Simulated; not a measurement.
# Co4Sn4Dy4, PBE: a self-consistent calculation at fixed positions

Program: an electronic-structure code (development build), plane waves with its own PAW datasets. The cell matches entry 1527131 of the Crystallography Open Database, at 1.029 times its volume per atom.

## Input

Lengths are in Å, energies in eV and positions fractional. Keys for the starting density, mixing and convergence are left out.

```yaml
crystal:
  lattice:
    - [7.223667, 0.0, 0.0]
    - [0.0, 4.588987, 0.0]
    - [0.0, 0.0, 7.544674]
  atoms:
    - { symbol: Co, position: [0.161, 0.25, 0.561] }
    - { symbol: Co, position: [0.339, 0.75, 0.061] }
    - { symbol: Co, position: [0.661, 0.25, 0.939] }
    - { symbol: Co, position: [0.839, 0.75, 0.439] }
    - { symbol: Sn, position: [0.83, 0.25, 0.574] }
    - { symbol: Sn, position: [0.67, 0.75, 0.074] }
    - { symbol: Sn, position: [0.33, 0.25, 0.926] }
    - { symbol: Sn, position: [0.17, 0.75, 0.426] }
    - { symbol: Dy, position: [0.026, 0.25, 0.206] }
    - { symbol: Dy, position: [0.474, 0.75, 0.706] }
    - { symbol: Dy, position: [0.526, 0.25, 0.294] }
    - { symbol: Dy, position: [0.974, 0.75, 0.794] }
kpoints:
  mp_grid: { grid: [3, 4, 3], shift: [0.0, 0.0, 0.5] }
magnetization:
  spin_polarized: false
scf:
  occupations: { method: fermi_dirac }
  lower_state_search: "off"
hamiltonian:
  pseudopotentials: { kind: paw }
  xc: pbe
basis:
  ecutwfc: 420
```

## Result

- Free energy: -87011.3891 eV per cell, -7250.9491 eV per atom (its zero depends on the PAW datasets)
- Energy extrapolated to zero smearing: -87009.7697 eV per cell
- Valence electrons: 204
- k-points at the start of the run: 12
- Spin: not polarised

Electrons near each atom are the smooth valence density's integral over a sphere (radii in Å: Co 1.39, Sn 1.40, Dy 1.40). The spheres may overlap, only waves up to 11 Å⁻¹ are summed, and the values aren't ionic charges.

| Atom | Electrons |
|---|---|
| Co 1 | 16.75 |
| Co 2 | 16.75 |
| Co 3 | 16.75 |
| Co 4 | 16.75 |
| Sn 5 | 12.60 |
| Sn 6 | 12.60 |
| Sn 7 | 12.60 |
| Sn 8 | 12.60 |
| Dy 9 | 17.93 |
| Dy 10 | 17.93 |
| Dy 11 | 17.93 |
| Dy 12 | 17.93 |

Long-wave Fourier components of the smooth valence density, as its integral over the cell times exp(-iG·r), in electrons:

| h k l | d, Å | Re | Im |
|---|---|---|---|
| 1 0 1 | 5.218 | -31.9 | 0.00 |
| 1 0 -1 | 5.218 | -31.9 | 0.00 |
| 0 1 1 | 3.921 | -18.2 | 0.00 |
| 0 1 -1 | 3.921 | 18.2 | 0.00 |
| 0 0 2 | 3.772 | 13.8 | 0.00 |
| 2 0 0 | 3.612 | 9.54 | 0.00 |
| 1 1 1 | 3.446 | 11.4 | 0.00 |
| 1 1 -1 | 3.446 | 11.4 | 0.00 |
| 1 -1 1 | 3.446 | -11.4 | 0.00 |
| 1 -1 -1 | 3.446 | -11.4 | 0.00 |
| 1 0 2 | 3.344 | -10.9 | 0.00 |
| 1 0 -2 | 3.344 | 10.9 | 0.00 |
| 2 0 1 | 3.258 | -12.2 | 0.00 |
| 2 0 -1 | 3.258 | 12.2 | 0.00 |

This state isn't known to be the ground state.
